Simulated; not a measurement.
# Cd2Ni2Mg3, r2SCAN0: a self-consistent calculation at fixed positions

Program: an electronic-structure code (development build), plane waves with its own PAW datasets. The cell is a known structure type with other elements put in, at an estimated volume. It was generated, and needn't be a real material.

## Input

Lengths are in Å, energies in eV and positions fractional. Keys for the starting density, mixing and convergence are left out.

```yaml
crystal:
  lattice:
    - [3.930998, 0.0, 0.0]
    - [1.965499, -10.474131, 0.0]
    - [0.0, 0.0, -3.614348]
  atoms:
    - { symbol: Cd, position: [0.17641, 0.64718, 0.0] }
    - { symbol: Cd, position: [0.82359, 0.35282, 0.0] }
    - { symbol: Ni, position: [0.28698, 0.42604, 0.5] }
    - { symbol: Ni, position: [0.71302, 0.57396, 0.5] }
    - { symbol: Mg, position: [0.4198, 0.1604, 0.5] }
    - { symbol: Mg, position: [0.5802, 0.8396, 0.5] }
    - { symbol: Mg, position: [0.0, 0.0, 0.0] }
kpoints:
  mp_grid: { grid: [4, 1, 4], shift: [0, 0, 0] }
magnetization:
  spin_polarized: false
scf:
  occupations: { method: fermi_dirac }
hamiltonian:
  pseudopotentials: { kind: paw }
  xc: r2scan0
basis:
  ecutwfc: 500
```

## Result

The hybrid ran on the mesh above. Its free energy and density were then corrected to a 5×2×5 mesh, by adding the change that an r2SCAN run showed between the two meshes.

- Free energy: -33997.3580 eV per cell, -4856.7654 eV per atom (its zero depends on the PAW datasets)
- Valence electrons: 106
- k-points at the start of the run: 9
- Spin: not polarised

Electrons near each atom are the smooth valence density's integral over a sphere (radii in Å: Cd 1.40, Ni 1.38, Mg 1.40). The spheres may overlap, only waves up to 11 Å⁻¹ are summed, and the values aren't ionic charges.

| Atom | Electrons |
|---|---|
| Cd 1 | 18.67 |
| Cd 2 | 18.67 |
| Ni 3 | 17.52 |
| Ni 4 | 17.52 |
| Mg 5 | 8.77 |
| Mg 6 | 8.77 |
| Mg 7 | 8.80 |

Long-wave Fourier components of the smooth valence density, as its integral over the cell times exp(-iG·r), in electrons:

| h k l | d, Å | Re | Im |
|---|---|---|---|
| 0 1 0 | 10.474 | -34.8 | 0.00 |
| 0 2 0 | 5.237 | 11.2 | 0.00 |
| 1 0 0 | 3.864 | 0.95 | 0.00 |
| 1 1 0 | 3.864 | 0.95 | 0.00 |
| 0 0 1 | 3.614 | -7.26 | 0.00 |
| 0 3 0 | 3.491 | 15.2 | 0.00 |
| 1 2 0 | 3.425 | -3.54 | 0.00 |
| 1 -1 0 | 3.425 | -3.39 | 0.00 |
| 0 1 1 | 3.417 | 7.93 | 0.00 |
| 0 1 -1 | 3.417 | 7.93 | 0.00 |
| 0 2 1 | 2.975 | -10.6 | 0.00 |
| 0 2 -1 | 2.975 | -10.6 | 0.00 |
| 1 3 0 | 2.867 | 12.6 | 0.00 |
| 1 -2 0 | 2.867 | 12.8 | 0.00 |

This state isn't known to be the ground state.
